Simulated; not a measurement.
# Si10Ti, a composed functional: a self-consistent calculation at fixed positions

Program: an electronic-structure code (development build), plane waves with its own PAW datasets. The system is an isolated atom, molecule or cluster in a periodic box.

## Input

Lengths are in Å, energies in eV and positions fractional. Keys for the starting density, mixing and convergence are left out.

```yaml
crystal:
  lattice:
    - [12.365897, 0.0, 0.0]
    - [0.0, 12.342381, 0.0]
    - [0.0, 0.0, 12.605146]
  atoms:
    - { symbol: Si, position: [0.481818554, 0.696995886, 0.386475421] }
    - { symbol: Si, position: [0.352458139, 0.616415365, 0.589386513] }
    - { symbol: Si, position: [0.302427891, 0.583592265, 0.405192944] }
    - { symbol: Si, position: [0.697572109, 0.613371379, 0.498254416] }
    - { symbol: Si, position: [0.571855157, 0.530711889, 0.703312254] }
    - { symbol: Si, position: [0.43041853, 0.474431154, 0.296687746] }
    - { symbol: Si, position: [0.307273443, 0.388417412, 0.496538525] }
    - { symbol: Si, position: [0.694774822, 0.411092064, 0.580796957] }
    - { symbol: Si, position: [0.643903997, 0.381442413, 0.396378288] }
    - { symbol: Ti, position: [0.500652455, 0.50506646, 0.492720408] }
    - { symbol: Si, position: [0.517551517, 0.303004114, 0.590066301] }
kpoints:
  mp_grid: { grid: [1, 1, 1], shift: [0.0, 0.0, 0.0] }
magnetization:
  spin_polarized: false
scf:
  occupations: { method: fermi_dirac }
  lower_state_search: "off"
hamiltonian:
  pseudopotentials: { kind: paw }
  xc: { exchange: r2scan, correlation: pbe }
basis:
  ecutwfc: 500
```

## Result

- Free energy: -8876.9076 eV per cell, -806.9916 eV per atom (its zero depends on the PAW datasets)
- Energy extrapolated to zero smearing: -8876.7906 eV per cell
- Valence electrons: 52
- k-points at the start of the run: 1
- Spin: not polarised

Electrons near each atom are the smooth valence density's integral over a sphere (radii in Å: Si 1.40, Ti 1.40). The spheres may overlap, only waves up to 11 Å⁻¹ are summed, and the values aren't ionic charges.

| Atom | Electrons |
|---|---|
| Si 1 | 2.79 |
| Si 2 | 2.94 |
| Si 3 | 3.14 |
| Si 4 | 2.74 |
| Si 5 | 2.74 |
| Si 6 | 2.89 |
| Si 7 | 2.77 |
| Si 8 | 3.11 |
| Si 9 | 2.92 |
| Ti 10 | 10.89 |
| Si 11 | 2.81 |

Long-wave Fourier components of the smooth valence density, as its integral over the cell times exp(-iG·r), in electrons:

| h k l | d, Å | Re | Im |
|---|---|---|---|
| 0 0 1 | 12.605 | -39.4 | -1.66 |
| 1 0 0 | 12.366 | -34.9 | 0.02 |
| 0 1 0 | 12.342 | -38.6 | 0.36 |
| 1 0 1 | 8.827 | 22.4 | 1.16 |
| 1 0 -1 | 8.827 | 29.6 | -1.30 |
| 0 1 1 | 8.819 | 31.1 | 1.15 |
| 0 1 -1 | 8.819 | 27.3 | -1.27 |
| 1 1 0 | 8.736 | 29.3 | -0.18 |
| 1 -1 0 | 8.736 | 23.1 | 0.34 |
| 1 1 1 | 7.180 | -19.9 | -1.12 |
| 1 1 -1 | 7.180 | -23.1 | 1.08 |
| 1 -1 1 | 7.180 | -12.6 | -0.67 |
| 1 -1 -1 | 7.180 | -22.5 | 0.64 |
| 0 0 2 | 6.303 | 17.8 | 1.77 |

This state isn't known to be the ground state.
